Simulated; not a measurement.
# CNH5, PBE: a self-consistent calculation at fixed positions

Program: an electronic-structure code (development build), plane waves with its own PAW datasets. The system is an isolated atom, molecule or cluster in a periodic box.

## Input

Lengths are in Å, energies in eV and positions fractional. Keys for the starting density, mixing and convergence are left out.

```yaml
crystal:
  lattice:
    - [13.547934, 0.0, 0.0]
    - [0.0, 14.111344, 0.0]
    - [0.0, 0.0, 13.951645]
  atoms:
    - { symbol: C, position: [0.515043623, 0.453504483, 0.478833145] }
    - { symbol: "N", position: [0.49527749, 0.530079066, 0.551747355] }
    - { symbol: H, position: [0.534804489, 0.485004962, 0.413962397] }
    - { symbol: H, position: [0.573702063, 0.409277554, 0.50535359] }
    - { symbol: H, position: [0.448838636, 0.41331628, 0.474410498] }
    - { symbol: H, position: [0.481540764, 0.590722446, 0.511005773] }
    - { symbol: H, position: [0.426297937, 0.511987446, 0.586037603] }
kpoints:
  mp_grid: { grid: [1, 1, 1], shift: [0.0, 0.0, 0.0] }
magnetization:
  spin_polarized: false
scf:
  occupations: { method: fermi_dirac }
  lower_state_search: "off"
hamiltonian:
  pseudopotentials: { kind: paw }
  xc: pbe
basis:
  ecutwfc: 420
```

## Result

- Free energy: -715.1360 eV per cell, -102.1623 eV per atom (its zero depends on the PAW datasets)
- Energy extrapolated to zero smearing: -715.1360 eV per cell
- Valence electrons: 14
- k-points at the start of the run: 1
- Spin: not polarised

Electrons near each atom are the smooth valence density's integral over a sphere (radii in Å: C 1.06, N 1.02, H 0.66). The spheres may overlap, only waves up to 11 Å⁻¹ are summed, and the values aren't ionic charges.

| Atom | Electrons |
|---|---|
| C 1 | 4.73 |
| N 2 | 5.32 |
| H 3 | 0.94 |
| H 4 | 0.90 |
| H 5 | 0.92 |
| H 6 | 0.93 |
| H 7 | 0.86 |

Long-wave Fourier components of the smooth valence density, as its integral over the cell times exp(-iG·r), in electrons:

| h k l | d, Å | Re | Im |
|---|---|---|---|
| 0 1 0 | 14.111 | -13.0 | -0.71 |
| 0 0 1 | 13.952 | -13.1 | 1.08 |
| 1 0 0 | 13.548 | -13.4 | 0.11 |
| 0 1 1 | 9.921 | 11.5 | -0.33 |
| 0 1 -1 | 9.921 | 12.8 | 1.78 |
| 1 1 0 | 9.773 | 12.8 | 0.54 |
| 1 -1 0 | 9.773 | 12.2 | -0.71 |
| 1 0 1 | 9.719 | 12.8 | -1.16 |
| 1 0 -1 | 9.719 | 12.2 | 0.90 |
| 1 1 1 | 8.005 | -11.6 | 0.49 |
| 1 1 -1 | 8.005 | -12.3 | -1.57 |
| 1 -1 1 | 8.005 | -12.3 | 1.73 |
| 1 -1 -1 | 8.005 | -10.4 | -0.24 |
| 0 2 0 | 7.056 | 10.4 | 1.09 |

This state isn't known to be the ground state.
